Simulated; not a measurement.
# Be2Sb4, HSE06: a self-consistent calculation at fixed positions

Program: an electronic-structure code (development build), plane waves with its own PAW datasets. The cell is a known structure type with other elements put in, at an estimated volume. It was generated, and needn't be a real material.

## Input

Lengths are in Å, energies in eV and positions fractional. Keys for the starting density, mixing and convergence are left out.

```yaml
crystal:
  lattice:
    - [3.607582, 0.0, 0.0]
    - [0.0, 3.607582, 0.0]
    - [0.0, 0.0, 10.195412]
  atoms:
    - { symbol: Be, position: [0.25, 0.75, 0.25] }
    - { symbol: Be, position: [0.75, 0.25, 0.75] }
    - { symbol: Sb, position: [0.25, 0.25, 0.3912] }
    - { symbol: Sb, position: [0.25, 0.25, 0.8912] }
    - { symbol: Sb, position: [0.75, 0.75, 0.6088] }
    - { symbol: Sb, position: [0.75, 0.75, 0.1088] }
kpoints:
  mp_grid: { grid: [4, 4, 1], shift: [0, 0, 0] }
magnetization:
  spin_polarized: false
scf:
  occupations: { method: cold, width: 0.0666 }
hamiltonian:
  pseudopotentials: { kind: paw }
  xc: hse06
basis:
  ecutwfc: 420
```

## Result

The hybrid ran on the mesh above. Its free energy and density were then corrected to a 5×5×2 mesh, by adding the change that a PBE run showed between the two meshes.

- Free energy: -26137.0120 eV per cell, -4356.1687 eV per atom (its zero depends on the PAW datasets)
- Valence electrons: 64
- k-points at the start of the run: 6
- Spin: not polarised

Electrons near each atom are the smooth valence density's integral over a sphere (radii in Å: Be 1.31, Sb 1.40). The spheres may overlap, only waves up to 11 Å⁻¹ are summed, and the values aren't ionic charges.

| Atom | Electrons |
|---|---|
| Be 1 | 2.35 |
| Be 2 | 2.35 |
| Sb 3 | 13.07 |
| Sb 4 | 13.07 |
| Sb 5 | 13.07 |
| Sb 6 | 13.07 |

Long-wave Fourier components of the smooth valence density, as its integral over the cell times exp(-iG·r), in electrons:

| h k l | d, Å | Re | Im |
|---|---|---|---|
| 0 0 2 | 5.098 | 7.10 | 0.00 |
| 0 1 1 | 3.401 | 1.74 | 0.00 |
| 0 1 -1 | 3.401 | -1.74 | 0.00 |
| 1 0 1 | 3.401 | -1.74 | 0.00 |
| 1 0 -1 | 3.401 | 1.74 | 0.00 |
| 0 1 2 | 2.945 | 34.0 | 0.00 |
| 0 1 -2 | 2.945 | -34.0 | 0.00 |
| 1 0 2 | 2.945 | 34.0 | 0.00 |
| 1 0 -2 | 2.945 | -34.0 | 0.00 |
| 1 1 0 | 2.551 | -29.9 | 0.00 |
| 1 -1 0 | 2.551 | 29.9 | 0.00 |
| 0 0 4 | 2.549 | -27.2 | 0.00 |
| 0 1 3 | 2.474 | -0.47 | 0.00 |
| 0 1 -3 | 2.474 | 0.47 | 0.00 |

This state isn't known to be the ground state.
